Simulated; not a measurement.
# Pd, a composed functional: a self-consistent calculation at fixed positions

Program: an electronic-structure code (development build), plane waves with its own PAW datasets. The system is an isolated atom, molecule or cluster in a periodic box.

## Input

Lengths are in Å, energies in eV and positions fractional. Keys for the starting density, mixing and convergence are left out.

```yaml
crystal:
  lattice:
    - [9.600966, 0.0, 0.0]
    - [0.0, 10.552786, 0.0]
    - [0.0, 0.0, 11.025486]
  atoms:
    - { symbol: Pd, position: [0.645765, 0.51854, 0.368834] }
kpoints:
  mp_grid: { grid: [1, 1, 1], shift: [0.0, 0.0, 0.0] }
magnetization:
  spin_polarized: false
scf:
  occupations: { method: fermi_dirac, width: 0.0338 }
  lower_state_search: "off"
hamiltonian:
  pseudopotentials: { kind: paw }
  xc: { exchange: r2scan, correlation: pbe }
basis:
  ecutwfc: 500
```

## Result

- Free energy: -6981.0890 eV per cell, -6981.0890 eV per atom (its zero depends on the PAW datasets)
- Energy extrapolated to zero smearing: -6981.0890 eV per cell
- Valence electrons: 18
- k-points at the start of the run: 1
- Spin: not polarised

Electrons near each atom are the smooth valence density's integral over a sphere (radii in Å: Pd 1.40). The spheres may overlap, only waves up to 11 Å⁻¹ are summed, and the values aren't ionic charges.

| Atom | Electrons |
|---|---|
| Pd 1 | 17.07 |

Long-wave Fourier components of the smooth valence density, as its integral over the cell times exp(-iG·r), in electrons:

| h k l | d, Å | Re | Im |
|---|---|---|---|
| 0 0 1 | 11.025 | -11.8 | -12.8 |
| 0 1 0 | 10.553 | -17.2 | 2.02 |
| 1 0 0 | 9.601 | -10.5 | 13.6 |
| 0 1 1 | 7.624 | 12.8 | 10.9 |
| 0 1 -1 | 7.624 | 9.88 | -13.5 |
| 1 0 1 | 7.240 | 16.6 | -1.53 |
| 1 0 -1 | 7.240 | -2.80 | -16.4 |
| 1 1 0 | 7.102 | 8.51 | -14.2 |
| 1 -1 0 | 7.102 | 11.6 | -11.9 |
| 1 1 1 | 5.970 | -15.7 | 3.32 |
| 1 1 -1 | 5.970 | 4.53 | 15.4 |
| 1 -1 1 | 5.970 | -16.1 | -0.40 |
| 1 -1 -1 | 5.970 | 0.85 | 16.0 |
| 0 0 2 | 5.513 | -1.22 | 15.7 |

This state isn't known to be the ground state.
